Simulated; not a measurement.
# SnB2O6Mg, PBEsol: a self-consistent calculation at fixed positions

Program: an electronic-structure code (development build), plane waves with its own PAW datasets. The cell is a known structure type with other elements put in, at an estimated volume, with no exact symmetry. It was generated, and needn't be a real material.

## Input

Lengths are in Å, energies in eV and positions fractional. Keys for the starting density, mixing and convergence are left out.

```yaml
crystal:
  lattice:
    - [2.50409215, 4.24338061, -0.0876184]
    - [-2.46186728, 4.21900157, 0.06852825]
    - [-2.64103498, 1.38655151, 5.19925429]
  atoms:
    - { symbol: Sn, position: [0.499556, 0.000224, 0.500014] }
    - { symbol: B, position: [0.27457, 0.452018, 0.813878] }
    - { symbol: B, position: [0.729577, 0.541148, 0.189355] }
    - { symbol: O, position: [0.533541, 0.23673, 0.739265] }
    - { symbol: O, position: [0.231765, 0.786921, 0.739257] }
    - { symbol: O, position: [0.980501, 0.492265, 0.736099] }
    - { symbol: O, position: [0.478905, 0.753366, 0.268239] }
    - { symbol: O, position: [0.773163, 0.204267, 0.269113] }
    - { symbol: O, position: [0.021742, 0.499184, 0.263612] }
    - { symbol: Mg, position: [0.996972, 0.996843, 0.001162] }
kpoints:
  mp_grid: { grid: [5, 5, 4], shift: [0.0, 0.0, 0.5] }
magnetization:
  spin_polarized: false
scf:
  occupations: { method: gaussian, width: 0.1996 }
  lower_state_search: "off"
hamiltonian:
  pseudopotentials: { kind: paw }
  xc: pbesol
basis:
  ecutwfc: 420
```

## Result

- Free energy: -11537.0114 eV per cell, -1153.7011 eV per atom (its zero depends on the PAW datasets)
- Energy extrapolated to zero smearing: -11537.0114 eV per cell
- Valence electrons: 66
- k-points at the start of the run: 50
- Spin: not polarised

Electrons near each atom are the smooth valence density's integral over a sphere (radii in Å: Sn 1.40, B 1.15, O 0.95, Mg 1.40). The spheres may overlap, only waves up to 11 Å⁻¹ are summed, and the values aren't ionic charges.

| Atom | Electrons |
|---|---|
| Sn 1 | 12.09 |
| B 2 | 4.89 |
| B 3 | 5.00 |
| O 4 | 5.77 |
| O 5 | 5.79 |
| O 6 | 5.81 |
| O 7 | 5.77 |
| O 8 | 5.79 |
| O 9 | 5.84 |
| Mg 10 | 9.12 |

Long-wave Fourier components of the smooth valence density, as the integral over the cell of the density times exp(-iG·r), in electrons:

| h k l | d, Å | Re | Im |
|---|---|---|---|
| 0 0 1 | 5.117 | -4.00 | -0.02 |
| 0 1 1 | 4.162 | -1.12 | 0.20 |
| 1 1 0 | 4.083 | -1.05 | 0.20 |
| 1 0 0 | 4.077 | -0.90 | 0.44 |
| 1 0 -1 | 3.844 | 7.10 | 0.08 |
| 1 1 1 | 3.699 | 6.71 | 0.62 |
| 0 1 0 | 3.644 | 7.08 | -0.10 |
| 0 1 2 | 2.929 | 22.7 | 0.33 |
| 1 1 -1 | 2.848 | 22.4 | 0.41 |
| 1 0 1 | 2.784 | 21.9 | -0.23 |
| 1 0 -2 | 2.568 | -1.38 | 0.34 |
| 0 0 2 | 2.558 | -11.3 | 0.70 |
| 1 1 2 | 2.480 | -1.06 | 0.61 |
| 1 -1 -1 | 2.479 | 5.08 | 0.42 |

This state isn't known to be the ground state.
